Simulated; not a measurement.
# Ru2Na4, a composed functional: a self-consistent calculation at fixed positions

Program: an electronic-structure code (development build), plane waves with its own PAW datasets. The cell is a known structure type with other elements put in, at an estimated volume. It was generated, and needn't be a real material.

## Input

Lengths are in Å, energies in eV and positions fractional. Keys for the starting density, mixing and convergence are left out.

```yaml
crystal:
  lattice:
    - [5.51587905, 0.0, 0.0]
    - [0.0, 6.28362467, 0.0]
    - [0.0, 0.0, 3.01661504]
  atoms:
    - { symbol: Ru, position: [0.0, 0.0, 0.0] }
    - { symbol: Ru, position: [0.5, 0.5, 0.5] }
    - { symbol: Na, position: [0.17, 0.3666, 0.0] }
    - { symbol: Na, position: [0.83, 0.6334, 0.0] }
    - { symbol: Na, position: [0.67, 0.1334, 0.5] }
    - { symbol: Na, position: [0.33, 0.8666, 0.5] }
kpoints:
  mp_grid: { grid: [3, 3, 6], shift: [0.0, 0.5, 0.5] }
magnetization:
  spin_polarized: false
scf:
  occupations: { method: cold, width: 0.0325 }
  lower_state_search: "off"
hamiltonian:
  pseudopotentials: { kind: paw }
  xc: { exchange: r2scan, correlation: pbesol }
basis:
  ecutwfc: 500
```

## Result

- Free energy: -17748.4479 eV per cell, -2958.0747 eV per atom (its zero depends on the PAW datasets)
- Energy extrapolated to zero smearing: -17748.4460 eV per cell
- Valence electrons: 68
- k-points at the start of the run: 12
- Spin: not polarised

Electrons near each atom are the smooth valence density's integral over a sphere (radii in Å: Ru 1.40, Na 1.40). The spheres may overlap, only waves up to 11 Å⁻¹ are summed, and the values aren't ionic charges.

| Atom | Electrons |
|---|---|
| Ru 1 | 15.11 |
| Ru 2 | 15.11 |
| Na 3 | 8.73 |
| Na 4 | 8.73 |
| Na 5 | 8.73 |
| Na 6 | 8.73 |

Long-wave Fourier components of the smooth valence density, as its integral over the cell times exp(-iG·r), in electrons:

| h k l | d, Å | Re | Im |
|---|---|---|---|
| 1 1 0 | 4.145 | 15.0 | 0.00 |
| 1 -1 0 | 4.145 | 15.0 | 0.00 |
| 0 2 0 | 3.142 | 17.2 | 0.00 |
| 2 0 0 | 2.758 | 3.93 | 0.00 |
| 1 2 0 | 2.730 | 22.2 | 0.00 |
| 1 -2 0 | 2.730 | -22.2 | 0.00 |
| 0 1 1 | 2.720 | 0.84 | 0.00 |
| 0 1 -1 | 2.720 | 0.84 | 0.00 |
| 1 0 1 | 2.647 | 29.4 | 0.00 |
| 1 0 -1 | 2.647 | 29.4 | 0.00 |
| 2 1 0 | 2.525 | -15.4 | 0.00 |
| 2 -1 0 | 2.525 | 15.4 | 0.00 |
| 1 1 1 | 2.439 | -15.7 | 0.00 |
| 1 1 -1 | 2.439 | -15.7 | 0.00 |

This state isn't known to be the ground state.
